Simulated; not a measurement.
# Si4Nd2, PBE: a self-consistent calculation at fixed positions

Program: an electronic-structure code (development build), plane waves with its own PAW datasets. The cell is strained, with displaced atoms. It was generated, and needn't be a real material.

## Input

Lengths are in Å, energies in eV and positions fractional. Keys for the starting density, mixing and convergence are left out.

```yaml
crystal:
  lattice:
    - [0.00496, 4.113829, 0.000194]
    - [4.128704, 0.00496, 0.006611]
    - [2.055929, 2.059075, -6.795641]
  atoms:
    - { symbol: Si, position: [0.446883, 0.424862, 0.155329] }
    - { symbol: Si, position: [0.148403, 0.663076, 0.682773] }
    - { symbol: Si, position: [0.344648, 0.785862, 0.350646] }
    - { symbol: Si, position: [0.584777, 0.56361, 0.829051] }
    - { symbol: Nd, position: [0.96179, 0.928489, 0.003077] }
    - { symbol: Nd, position: [0.738699, 0.290257, 0.514584] }
kpoints:
  mp_grid: { grid: [5, 5, 3], shift: [0.5, 0.0, 0.0] }
magnetization:
  spin_polarized: false
scf:
  occupations: { method: fermi_dirac }
  lower_state_search: "off"
hamiltonian:
  pseudopotentials: { kind: paw }
  xc: pbe
basis:
  ecutwfc: 420
```

## Result

- Free energy: -17205.3240 eV per cell, -2867.5540 eV per atom (its zero depends on the PAW datasets)
- Energy extrapolated to zero smearing: -17204.8217 eV per cell
- Valence electrons: 44
- k-points at the start of the run: 38
- Spin: not polarised

Electrons near each atom are the smooth valence density's integral over a sphere (radii in Å: Si 1.40, Nd 1.40). The spheres may overlap, only waves up to 11 Å⁻¹ are summed, and the values aren't ionic charges.

| Atom | Electrons |
|---|---|
| Si 1 | 3.66 |
| Si 2 | 3.80 |
| Si 3 | 3.62 |
| Si 4 | 3.85 |
| Nd 5 | 11.68 |
| Nd 6 | 11.66 |

Long-wave Fourier components of the smooth valence density, as its integral over the cell times exp(-iG·r), in electrons:

| h k l | d, Å | Re | Im |
|---|---|---|---|
| 0 0 1 | 6.799 | 0.17 | 1.36 |
| 0 1 0 | 3.954 | 1.48 | -1.14 |
| 0 1 1 | 3.947 | 7.89 | 8.57 |
| 1 0 0 | 3.938 | 4.44 | 8.04 |
| 1 0 1 | 3.938 | 5.43 | -3.11 |
| 0 0 2 | 3.400 | 12.2 | -1.51 |
| 0 1 -1 | 3.057 | 6.85 | 9.30 |
| 0 1 2 | 3.047 | 3.26 | -3.56 |
| 1 0 -1 | 3.046 | 7.23 | -4.96 |
| 1 0 2 | 3.046 | 7.28 | 7.69 |
| 1 1 1 | 2.918 | -1.19 | 5.46 |
| 1 -1 0 | 2.911 | 0.29 | -3.34 |
| 1 1 0 | 2.683 | 11.5 | 2.59 |
| 1 1 2 | 2.679 | 10.7 | 1.38 |

This state isn't known to be the ground state.
